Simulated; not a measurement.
# Cu2O2S2La2, r2SCAN: a self-consistent calculation at fixed positions

Program: an electronic-structure code (development build), plane waves with its own PAW datasets. The cell is a known structure type with other elements put in, at an estimated volume. It was generated, and needn't be a real material.

## Input

Lengths are in Å, energies in eV and positions fractional. Keys for the starting density, mixing and convergence are left out.

```yaml
crystal:
  lattice:
    - [3.915171, 0.0, 0.0]
    - [0.0, 3.915171, 0.0]
    - [0.0, 0.0, 8.738082]
  atoms:
    - { symbol: Cu, position: [0.75, 0.25, 0.5] }
    - { symbol: Cu, position: [0.25, 0.75, 0.5] }
    - { symbol: O, position: [0.75, 0.25, 0.0] }
    - { symbol: O, position: [0.25, 0.75, 0.0] }
    - { symbol: S, position: [0.25, 0.25, 0.6929] }
    - { symbol: S, position: [0.75, 0.75, 0.3071] }
    - { symbol: La, position: [0.25, 0.25, 0.1356] }
    - { symbol: La, position: [0.75, 0.75, 0.8644] }
kpoints:
  mp_grid: { grid: [5, 5, 2], shift: [0.0, 0.0, 0.5] }
magnetization:
  spin_polarized: false
scf:
  occupations: { method: fermi_dirac }
  lower_state_search: "off"
hamiltonian:
  pseudopotentials: { kind: paw }
  xc: r2scan
basis:
  ecutwfc: 500
```

## Result

- Free energy: -28752.6613 eV per cell, -3594.0827 eV per atom (its zero depends on the PAW datasets)
- Energy extrapolated to zero smearing: -28752.6613 eV per cell
- Valence electrons: 84
- k-points at the start of the run: 6
- Spin: not polarised

Electrons near each atom are the smooth valence density's integral over a sphere (radii in Å: Cu 1.40, O 0.95, S 1.32, La 1.40). The spheres may overlap, only waves up to 11 Å⁻¹ are summed, and the values aren't ionic charges.

| Atom | Electrons |
|---|---|
| Cu 1 | 18.32 |
| Cu 2 | 18.32 |
| O 3 | 5.83 |
| O 4 | 5.83 |
| S 5 | 5.39 |
| S 6 | 5.39 |
| La 7 | 8.41 |
| La 8 | 8.41 |

Long-wave Fourier components of the smooth valence density, as its integral over the cell times exp(-iG·r), in electrons:

| h k l | d, Å | Re | Im |
|---|---|---|---|
| 0 0 1 | 8.738 | -16.2 | 0.00 |
| 0 0 2 | 4.369 | 35.9 | 0.00 |
| 0 1 1 | 3.573 | -1.46 | 0.00 |
| 0 1 -1 | 3.573 | 1.46 | 0.00 |
| 1 0 1 | 3.573 | -1.46 | 0.00 |
| 1 0 -1 | 3.573 | 1.46 | 0.00 |
| 0 1 2 | 2.916 | -11.0 | 0.00 |
| 0 1 -2 | 2.916 | 11.0 | 0.00 |
| 1 0 2 | 2.916 | -11.0 | 0.00 |
| 1 0 -2 | 2.916 | 11.0 | 0.00 |
| 0 0 3 | 2.913 | -21.8 | 0.00 |
| 1 1 0 | 2.768 | 25.3 | 0.00 |
| 1 -1 0 | 2.768 | -25.3 | 0.00 |
| 1 1 1 | 2.639 | -21.8 | 0.00 |

This state isn't known to be the ground state.
